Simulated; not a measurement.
# CrZn7F16, PBE +U: a self-consistent calculation at fixed positions

Program: an electronic-structure code (development build), plane waves with its own PAW datasets. The cell is a crystal's, with a point defect. It was generated, and needn't be a real material.

## Input

Lengths are in Å, energies in eV and positions fractional. Keys for the starting density, mixing and convergence are left out.

```yaml
crystal:
  lattice:
    - [4.6608964, 4.6608964, 0.0]
    - [-4.6608964, 4.6608964, 0.0]
    - [0.0, 0.0, 6.15238325]
  atoms:
    - { symbol: Cr, position: [0.0, 0.0, 0.0], spin: 4.0 }
    - { symbol: Zn, position: [0.0, 0.0, 0.5] }
    - { symbol: Zn, position: [0.5, 0.5, 0.0] }
    - { symbol: Zn, position: [0.5, 0.5, 0.5] }
    - { symbol: Zn, position: [0.5, 0.0, 0.25] }
    - { symbol: Zn, position: [0.5, 0.0, 0.75] }
    - { symbol: Zn, position: [0.0, 0.5, 0.25] }
    - { symbol: Zn, position: [0.0, 0.5, 0.75] }
    - { symbol: F, position: [0.317369812, 0.0, 0.0] }
    - { symbol: F, position: [0.304, 0.0, 0.5] }
    - { symbol: F, position: [0.804, 0.5, 0.0] }
    - { symbol: F, position: [0.804, 0.5, 0.5] }
    - { symbol: F, position: [0.682630188, 0.0, 0.0] }
    - { symbol: F, position: [0.696, 0.0, 0.5] }
    - { symbol: F, position: [0.196, 0.5, 0.0] }
    - { symbol: F, position: [0.196, 0.5, 0.5] }
    - { symbol: F, position: [0.5, 0.696, 0.25] }
    - { symbol: F, position: [0.5, 0.696, 0.75] }
    - { symbol: F, position: [0.0, 0.2045991, 0.26096824] }
    - { symbol: F, position: [0.0, 0.2045991, 0.73903176] }
    - { symbol: F, position: [0.5, 0.304, 0.25] }
    - { symbol: F, position: [0.5, 0.304, 0.75] }
    - { symbol: F, position: [0.0, 0.7954009, 0.26096824] }
    - { symbol: F, position: [0.0, 0.7954009, 0.73903176] }
kpoints:
  mp_grid: { grid: [3, 3, 3], shift: [0.5, 0.5, 0.5] }
magnetization:
  spin_polarized: true
scf:
  occupations: { method: gaussian, width: 0.0349 }
hamiltonian:
  pseudopotentials: { kind: paw }
  xc: pbe
  hubbard:
    projectors: all-electron-ortho-atomic
    sites: [{ species: Cr, l: d, u_eff: 5.21 }]
basis:
  ecutwfc: 420
```

## Result

- Free energy: -39552.3558 eV per cell, -1648.0148 eV per atom (its zero depends on the PAW datasets)
- Energy extrapolated to zero smearing: -39552.3558 eV per cell
- Valence electrons: 210
- k-points at the start of the run: 8
- Spin: collinear

Electrons near each atom are the smooth valence density's integral over a sphere (radii in Å: Cr 1.40, Zn 1.40, F 0.96). The spheres may overlap, only waves up to 11 Å⁻¹ are summed, and the values aren't ionic charges. The spin moments are the program's own, from other spheres that don't overlap.

| Atom | Electrons | Spin moment, μB |
|---|---|---|
| Cr 1 | 13.16 | 3.24 |
| Zn 2 | 11.79 | 0.00 |
| Zn 3 | 11.72 | 0.00 |
| Zn 4 | 11.74 | 0.00 |
| Zn 5 | 11.86 | 0.00 |
| Zn 6 | 11.86 | 0.00 |
| Zn 7 | 11.87 | 0.00 |
| Zn 8 | 11.87 | 0.00 |
| F 9 | 6.77 | -0.01 |
| F 10 | 6.75 | 0.00 |
| F 11 | 6.75 | 0.00 |
| F 12 | 6.75 | 0.00 |
| F 13 | 6.77 | -0.01 |
| F 14 | 6.75 | 0.00 |
| F 15 | 6.75 | 0.00 |
| F 16 | 6.75 | 0.00 |
| F 17 | 6.75 | 0.00 |
| F 18 | 6.75 | 0.00 |
| F 19 | 6.76 | 0.01 |
| F 20 | 6.76 | 0.01 |
| F 21 | 6.75 | 0.00 |
| F 22 | 6.75 | 0.00 |
| F 23 | 6.76 | 0.01 |
| F 24 | 6.76 | 0.01 |

Eigenvalues of the Hubbard occupation matrices (spin up; spin down):

- Cr 1 3d: 0.13 0.99 0.99 0.99 0.99; 0.03 0.03 0.03 0.08 0.10

Long-wave Fourier components of the smooth valence density, as its integral over the cell times exp(-iG·r), in electrons:

| h k l | d, Å | Re | Im |
|---|---|---|---|
| 0 1 0 | 6.591 | 0.23 | 0.00 |
| 1 0 0 | 6.591 | 0.67 | 0.00 |
| 0 0 1 | 6.152 | -0.27 | 0.00 |
| 1 1 0 | 4.661 | -0.87 | 0.00 |
| 1 -1 0 | 4.661 | -0.87 | 0.00 |
| 0 1 1 | 4.498 | 0.89 | 0.00 |
| 0 1 -1 | 4.498 | 0.89 | 0.00 |
| 1 0 1 | 4.498 | -1.33 | 0.00 |
| 1 0 -1 | 4.498 | -1.33 | 0.00 |
| 1 1 1 | 3.715 | -0.17 | 0.00 |
| 1 1 -1 | 3.715 | -0.17 | 0.00 |
| 1 -1 1 | 3.715 | -0.17 | 0.00 |
| 1 -1 -1 | 3.715 | -0.17 | 0.00 |
| 0 2 0 | 3.296 | 79.6 | 0.00 |

This state isn't known to be the ground state.
